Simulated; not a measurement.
# Cu2B2Sm2, PBE: a self-consistent calculation at fixed positions

Program: an electronic-structure code (development build), plane waves with its own PAW datasets. The cell is a known structure type with other elements put in, then strained and with its atoms displaced. It was generated, and needn't be a real material.

## Input

Lengths are in Å, energies in eV and positions fractional. Keys for the starting density, mixing and convergence are left out.

```yaml
crystal:
  lattice:
    - [3.952873, -0.017607, 0.041202]
    - [-1.991685, 3.42828, -0.019393]
    - [0.075503, 0.002557, 7.292078]
  atoms:
    - { symbol: Cu, position: [0.337715, 0.6838, 0.253117] }
    - { symbol: Cu, position: [0.678678, 0.341213, 0.761632] }
    - { symbol: B, position: [0.310027, 0.640939, 0.74896] }
    - { symbol: B, position: [0.675735, 0.342122, 0.241618] }
    - { symbol: Sm, position: [0.999045, 0.982839, 0.989906] }
    - { symbol: Sm, position: [0.010705, 0.000604, 0.499265] }
kpoints:
  mp_grid: { grid: [5, 5, 3], shift: [0.0, 0.0, 0.0] }
magnetization:
  spin_polarized: true
scf:
  occupations: { method: gaussian, width: 0.1078 }
hamiltonian:
  pseudopotentials: { kind: paw }
  xc: pbe
basis:
  ecutwfc: 420
```

## Result

- Free energy: -30050.5463 eV per cell, -5008.4244 eV per atom (its zero depends on the PAW datasets)
- Energy extrapolated to zero smearing: -30050.5068 eV per cell
- Valence electrons: 76
- k-points at the start of the run: 38
- Spin: collinear
- Total spin moment of the cell: about 0.0 μB

Electrons near each atom are the smooth valence density's integral over a sphere (radii in Å: Cu 1.40, B 1.15, Sm 1.40). The spheres may overlap, only waves up to 11 Å⁻¹ are summed, and the values aren't ionic charges. The spin moments are the program's own, from other spheres that don't overlap.

| Atom | Electrons | Spin moment, μB |
|---|---|---|
| Cu 1 | 18.71 | 0.00 |
| Cu 2 | 18.78 | -0.01 |
| B 3 | 2.54 | 0.00 |
| B 4 | 2.51 | 0.00 |
| Sm 5 | 13.81 | -5.37 |
| Sm 6 | 13.77 | 5.41 |

Long-wave Fourier components of the smooth valence density, as its integral over the cell times exp(-iG·r), in electrons:

| h k l | d, Å | Re | Im |
|---|---|---|---|
| 0 0 1 | 7.291 | 1.07 | 0.79 |
| 0 0 2 | 3.645 | -14.4 | 4.10 |
| 1 -1 0 | 3.435 | 1.15 | -2.07 |
| 0 1 0 | 3.419 | 3.01 | 2.07 |
| 1 0 0 | 3.409 | 3.49 | 0.08 |
| 1 -1 1 | 3.129 | 21.8 | -0.35 |
| 1 0 1 | 3.110 | -23.5 | 3.97 |
| 0 1 1 | 3.097 | 22.9 | -1.89 |
| 0 1 -1 | 3.095 | -24.0 | 1.39 |
| 1 -1 -1 | 3.087 | -22.7 | -2.81 |
| 1 0 -1 | 3.066 | 22.8 | -0.04 |
| 1 -1 2 | 2.522 | 30.9 | -1.19 |
| 1 0 2 | 2.513 | 26.4 | -1.01 |
| 0 1 2 | 2.495 | 28.6 | -0.55 |

This state isn't known to be the ground state. An open f shell has many self-consistent states, and a run often ends in a higher one.
